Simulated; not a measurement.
# Cs2YCl6Na, PBE: a self-consistent calculation at fixed positions

Program: an electronic-structure code (development build), plane waves with its own PAW datasets. The cell is strained, with displaced atoms. It was generated, and needn't be a real material.

## Input

Lengths are in Å, energies in eV and positions fractional. Keys for the starting density, mixing and convergence are left out.

```yaml
crystal:
  lattice:
    - [0.142567, 5.30079, 5.175458]
    - [5.402071, -0.088388, 5.406412]
    - [5.213339, 5.343013, 0.100344]
  atoms:
    - { symbol: Cs, position: [0.250741, 0.253515, 0.233527] }
    - { symbol: Cs, position: [0.744987, 0.762761, 0.745353] }
    - { symbol: "Y", position: [0.99745, 0.003393, 0.985662] }
    - { symbol: Cl, position: [0.748675, 0.251491, 0.237728] }
    - { symbol: Cl, position: [0.242286, 0.745297, 0.256176] }
    - { symbol: Cl, position: [0.233777, 0.755987, 0.762173] }
    - { symbol: Cl, position: [0.780423, 0.23065, 0.754016] }
    - { symbol: Cl, position: [0.25159, 0.243267, 0.753548] }
    - { symbol: Cl, position: [0.749448, 0.759488, 0.238158] }
    - { symbol: Na, position: [0.478899, 0.497499, 0.521492] }
kpoints:
  mp_grid: { grid: [3, 3, 3], shift: [0.0, 0.0, 0.5] }
magnetization:
  spin_polarized: false
scf:
  occupations: { method: fermi_dirac }
  lower_state_search: "off"
hamiltonian:
  pseudopotentials: { kind: paw }
  xc: pbe
basis:
  ecutwfc: 420
```

## Result

- Free energy: -23174.6407 eV per cell, -2317.4641 eV per atom (its zero depends on the PAW datasets)
- Energy extrapolated to zero smearing: -23174.6407 eV per cell
- Valence electrons: 80
- k-points at the start of the run: 14
- Spin: not polarised

Electrons near each atom are the smooth valence density's integral over a sphere (radii in Å: Cs 1.40, Y 1.40, Cl 1.28, Na 1.40). The spheres may overlap, only waves up to 11 Å⁻¹ are summed, and the values aren't ionic charges.

| Atom | Electrons |
|---|---|
| Cs 1 | 6.68 |
| Cs 2 | 6.68 |
| Y 3 | 9.00 |
| Cl 4 | 6.26 |
| Cl 5 | 6.24 |
| Cl 6 | 6.30 |
| Cl 7 | 6.31 |
| Cl 8 | 6.28 |
| Cl 9 | 6.26 |
| Na 10 | 8.34 |

Long-wave Fourier components of the smooth valence density, as its integral over the cell times exp(-iG·r), in electrons:

| h k l | d, Å | Re | Im |
|---|---|---|---|
| 0 1 0 | 6.293 | 2.43 | -0.26 |
| 1 1 1 | 6.157 | 1.27 | 0.51 |
| 0 0 1 | 5.995 | 2.53 | 1.80 |
| 1 0 0 | 5.932 | 2.30 | -1.01 |
| 1 0 1 | 5.365 | 15.5 | 1.99 |
| 1 1 0 | 5.232 | 15.2 | 2.13 |
| 0 1 1 | 5.229 | 15.3 | 0.40 |
| 1 2 1 | 3.821 | 13.2 | 0.77 |
| 0 1 -1 | 3.792 | 13.1 | -1.60 |
| 1 -1 0 | 3.759 | 13.3 | 2.33 |
| 1 1 2 | 3.730 | 12.9 | 1.72 |
| 2 1 1 | 3.701 | 13.0 | 3.67 |
| 1 0 -1 | 3.587 | 12.4 | 0.43 |
| 1 -1 1 | 3.268 | -1.79 | 1.13 |

This state isn't known to be the ground state.
